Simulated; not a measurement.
# Bi2La, r2SCAN: a self-consistent calculation at fixed positions

Program: an electronic-structure code (development build), plane waves with its own PAW datasets. The cell is a known structure type with other elements put in, then strained and with its atoms displaced. It was generated, and needn't be a real material.

## Input

Lengths are in Å, energies in eV and positions fractional. Keys for the starting density, mixing and convergence are left out.

```yaml
crystal:
  lattice:
    - [5.080184, 0.011459, -0.043058]
    - [-2.530169, 4.48412, 0.029912]
    - [-0.031686, 0.007123, 3.778916]
  atoms:
    - { symbol: Bi, position: [0.318028, 0.651262, 0.447799] }
    - { symbol: Bi, position: [0.661443, 0.337902, 0.543464] }
    - { symbol: La, position: [0.986497, 0.007701, 0.988343] }
kpoints:
  mp_grid: { grid: [4, 4, 5], shift: [0.5, 0.5, 0.5] }
magnetization:
  spin_polarized: false
scf:
  occupations: { method: gaussian, width: 0.1904 }
  lower_state_search: "off"
hamiltonian:
  pseudopotentials: { kind: paw }
  xc: r2scan
basis:
  ecutwfc: 500
```

## Result

- Free energy: -31087.8607 eV per cell, -10362.6202 eV per atom (its zero depends on the PAW datasets)
- Energy extrapolated to zero smearing: -31087.8346 eV per cell
- Valence electrons: 41
- k-points at the start of the run: 40
- Spin: not polarised

Electrons near each atom are the smooth valence density's integral over a sphere (radii in Å: Bi 1.40, La 1.40). The spheres may overlap, only waves up to 11 Å⁻¹ are summed, and the values aren't ionic charges.

| Atom | Electrons |
|---|---|
| Bi 1 | 13.02 |
| Bi 2 | 13.03 |
| La 3 | 8.24 |

Long-wave Fourier components of the smooth valence density, as its integral over the cell times exp(-iG·r), in electrons:

| h k l | d, Å | Re | Im |
|---|---|---|---|
| 0 1 0 | 4.490 | -5.53 | -0.74 |
| 1 0 0 | 4.430 | -3.75 | -0.10 |
| 1 -1 0 | 4.413 | -3.83 | 0.57 |
| 0 0 1 | 3.779 | -13.2 | -0.11 |
| 0 1 1 | 2.896 | 15.4 | 0.81 |
| 1 -1 -1 | 2.894 | 6.57 | 0.23 |
| 1 0 -1 | 2.893 | 14.5 | 0.44 |
| 0 1 -1 | 2.886 | 7.88 | -0.42 |
| 1 0 1 | 2.857 | 6.37 | 0.83 |
| 1 -1 1 | 2.847 | 14.1 | 1.35 |
| 1 1 0 | 2.584 | 16.0 | 1.40 |
| 1 -2 0 | 2.574 | 15.9 | 0.48 |
| 2 -1 0 | 2.540 | 15.6 | 1.84 |
| 0 2 0 | 2.245 | -2.11 | -0.48 |

This state isn't known to be the ground state.
